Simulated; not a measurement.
# PtMg, RPBE: a self-consistent calculation at fixed positions

Program: an electronic-structure code (development build), plane waves with its own PAW datasets. The cell is a known structure type with other elements put in, at an estimated volume, with no exact symmetry. It was generated, and needn't be a real material.

## Input

Lengths are in Å, energies in eV and positions fractional. Keys for the starting density, mixing and convergence are left out.

```yaml
crystal:
  lattice:
    - [3.20626201, 0.04812641, -0.01929505]
    - [0.04812641, 3.2399141, -0.11380884]
    - [-0.01929505, -0.11380884, 3.28052328]
  atoms:
    - { symbol: Pt, position: [0.513581, 0.530649, 0.490948] }
    - { symbol: Mg, position: [0.997898, 0.998117, 0.010926] }
kpoints:
  mp_grid: { grid: [6, 6, 6], shift: [0.5, 0.0, 0.0] }
magnetization:
  spin_polarized: false
scf:
  occupations: { method: methfessel_paxton, width: 0.0843 }
  lower_state_search: "off"
hamiltonian:
  pseudopotentials: { kind: paw }
  xc: rpbe
basis:
  ecutwfc: 420
```

## Result

- Free energy: -14464.9482 eV per cell, -7232.4741 eV per atom (its zero depends on the PAW datasets)
- Energy extrapolated to zero smearing: -14464.9481 eV per cell
- Valence electrons: 28
- k-points at the start of the run: 108
- Spin: not polarised

Electrons near each atom are the smooth valence density's integral over a sphere (radii in Å: Pt 1.40, Mg 1.40). The spheres may overlap, only waves up to 11 Å⁻¹ are summed, and the values aren't ionic charges.

| Atom | Electrons |
|---|---|
| Pt 1 | 16.91 |
| Mg 2 | 9.17 |

Long-wave Fourier components of the smooth valence density, as its integral over the cell times exp(-iG·r), in electrons:

| h k l | d, Å | Re | Im |
|---|---|---|---|
| 0 0 1 | 3.274 | -4.35 | -1.18 |
| 0 1 0 | 3.233 | -4.07 | 2.33 |
| 1 0 0 | 3.205 | -4.18 | 1.09 |
| 0 1 -1 | 2.385 | 14.4 | -1.55 |
| 1 1 0 | 2.310 | 13.9 | -2.04 |
| 1 0 -1 | 2.302 | 14.1 | -0.62 |
| 1 0 1 | 2.279 | 14.0 | -0.56 |
| 1 -1 0 | 2.244 | 13.8 | 0.83 |
| 0 1 1 | 2.225 | 13.6 | -1.37 |
| 1 1 -1 | 1.941 | -0.08 | 2.52 |
| 1 -1 1 | 1.887 | -0.12 | -1.30 |
| 1 1 1 | 1.839 | 0.14 | 0.95 |
| 1 -1 -1 | 1.816 | 0.10 | 0.11 |
| 0 0 2 | 1.637 | 9.09 | -0.20 |

This state isn't known to be the ground state.
